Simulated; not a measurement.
# GeI4, BLYP: a self-consistent calculation at fixed positions

Program: an electronic-structure code (development build), plane waves with its own PAW datasets. The cell is a known structure type with other elements put in, at an estimated volume. It was generated, and needn't be a real material.

## Input

Lengths are in Å, energies in eV and positions fractional. Keys for the starting density, mixing and convergence are left out.

```yaml
crystal:
  lattice:
    - [5.976003, 0.0, 0.0]
    - [0.0, 5.976003, 0.0]
    - [0.0, 0.0, 5.976003]
  atoms:
    - { symbol: Ge, position: [0.0, 0.0, 0.0] }
    - { symbol: I, position: [0.25, 0.25, 0.25] }
    - { symbol: I, position: [0.75, 0.75, 0.25] }
    - { symbol: I, position: [0.25, 0.75, 0.75] }
    - { symbol: I, position: [0.75, 0.25, 0.75] }
kpoints:
  mp_grid: { grid: [3, 3, 3], shift: [0.0, 0.0, 0.0] }
magnetization:
  spin_polarized: false
scf:
  occupations: { method: gaussian, width: 0.0119 }
  lower_state_search: "off"
hamiltonian:
  pseudopotentials: { kind: paw }
  xc: blyp
basis:
  ecutwfc: 420
```

## Result

- Free energy: -34429.0081 eV per cell, -6885.8016 eV per atom (its zero depends on the PAW datasets)
- Energy extrapolated to zero smearing: -34429.0081 eV per cell
- Valence electrons: 82
- k-points at the start of the run: 4
- Spin: not polarised

Electrons near each atom are the smooth valence density's integral over a sphere (radii in Å: Ge 1.40, I 1.40). The spheres may overlap, only waves up to 11 Å⁻¹ are summed, and the values aren't ionic charges.

| Atom | Electrons |
|---|---|
| Ge 1 | 12.83 |
| I 2 | 15.07 |
| I 3 | 15.07 |
| I 4 | 15.07 |
| I 5 | 15.07 |

Long-wave Fourier components of the smooth valence density, as the integral over the cell of the density times exp(-iG·r), in electrons:

| h k l | d, Å | Re | Im |
|---|---|---|---|
| 0 0 1 | 5.976 | 12.4 | 0.00 |
| 0 1 0 | 5.976 | 12.4 | 0.00 |
| 1 0 0 | 5.976 | 12.4 | 0.00 |
| 0 1 1 | 4.226 | 10.9 | 0.00 |
| 0 1 -1 | 4.226 | 10.9 | 0.00 |
| 1 0 1 | 4.226 | 10.9 | 0.00 |
| 1 0 -1 | 4.226 | 10.9 | 0.00 |
| 1 1 0 | 4.226 | 10.9 | 0.00 |
| 1 -1 0 | 4.226 | 10.9 | 0.00 |
| 1 1 1 | 3.450 | 10.3 | 45.2 |
| 1 1 -1 | 3.450 | 10.3 | -45.2 |
| 1 -1 1 | 3.450 | 10.3 | -45.2 |
| 1 -1 -1 | 3.450 | 10.3 | 45.2 |
| 0 0 2 | 2.988 | -30.7 | 0.00 |

This state isn't known to be the ground state.
